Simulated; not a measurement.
# Tl2Ba3Cl2O5, a composed functional: a self-consistent calculation at fixed positions

Program: an electronic-structure code (development build), plane waves with its own PAW datasets. The cell is strained, with displaced atoms. It was generated, and needn't be a real material.

## Input

Lengths are in Å, energies in eV and positions fractional. Keys for the starting density, mixing and convergence are left out.

```yaml
crystal:
  lattice:
    - [-0.040688, 4.322986, 0.051582]
    - [4.314474, -0.040688, -0.103632]
    - [2.439064, 1.990747, -12.799157]
  atoms:
    - { symbol: Tl, position: [0.58724, 0.582526, 0.833832] }
    - { symbol: Tl, position: [0.457931, 0.414055, 0.170699] }
    - { symbol: Ba, position: [0.989293, 0.022498, 0.00085] }
    - { symbol: Ba, position: [0.170649, 0.171251, 0.674614] }
    - { symbol: Ba, position: [0.819054, 0.883772, 0.337856] }
    - { symbol: Cl, position: [0.690544, 0.744272, 0.572368] }
    - { symbol: Cl, position: [0.29449, 0.325733, 0.411255] }
    - { symbol: O, position: [0.482766, 0.517016, 0.004337] }
    - { symbol: O, position: [0.58508, 0.084963, 0.819588] }
    - { symbol: O, position: [0.129867, 0.577183, 0.83928] }
    - { symbol: O, position: [0.39008, 0.905644, 0.177336] }
    - { symbol: O, position: [0.907491, 0.403097, 0.17973] }
kpoints:
  mp_grid: { grid: [4, 4, 2], shift: [0.5, 0.5, 0.0] }
magnetization:
  spin_polarized: false
scf:
  occupations: { method: methfessel_paxton, width: 0.0325 }
  lower_state_search: "off"
hamiltonian:
  pseudopotentials: { kind: paw }
  xc: { exchange: slater, correlation: lda }
basis:
  ecutwfc: 420
```

## Result

- Free energy: -44504.6765 eV per cell, -3708.7230 eV per atom (its zero depends on the PAW datasets)
- Energy extrapolated to zero smearing: -44504.6765 eV per cell
- Valence electrons: 100
- k-points at the start of the run: 16
- Spin: not polarised

Electrons near each atom are the smooth valence density's integral over a sphere (radii in Å: Tl 1.40, Ba 1.40, Cl 1.28, O 0.95). The spheres may overlap, only waves up to 11 Å⁻¹ are summed, and the values aren't ionic charges.

| Atom | Electrons |
|---|---|
| Tl 1 | 11.62 |
| Tl 2 | 11.63 |
| Ba 3 | 7.30 |
| Ba 4 | 7.32 |
| Ba 5 | 7.35 |
| Cl 6 | 6.20 |
| Cl 7 | 6.21 |
| O 8 | 5.58 |
| O 9 | 5.57 |
| O 10 | 5.60 |
| O 11 | 5.55 |
| O 12 | 5.61 |

Long-wave Fourier components of the smooth valence density, as its integral over the cell times exp(-iG·r), in electrons:

| h k l | d, Å | Re | Im |
|---|---|---|---|
| 0 0 1 | 12.760 | 17.5 | -0.98 |
| 0 0 2 | 6.380 | -12.9 | 1.80 |
| 0 1 1 | 4.284 | -14.0 | -0.21 |
| 1 0 0 | 4.277 | -15.1 | 0.58 |
| 0 0 3 | 4.253 | -17.7 | 0.46 |
| 1 0 1 | 4.245 | -9.14 | -0.65 |
| 0 1 0 | 4.217 | -11.3 | -1.29 |
| 0 1 2 | 3.920 | -4.08 | 1.73 |
| 1 0 -1 | 3.889 | -5.21 | -0.62 |
| 1 0 2 | 3.817 | 0.04 | 0.68 |
| 0 1 -1 | 3.773 | -4.14 | -0.61 |
| 0 1 3 | 3.373 | 9.16 | -2.60 |
| 1 0 -2 | 3.336 | 8.15 | -0.49 |
| 1 0 3 | 3.261 | 10.4 | -1.01 |

This state isn't known to be the ground state.
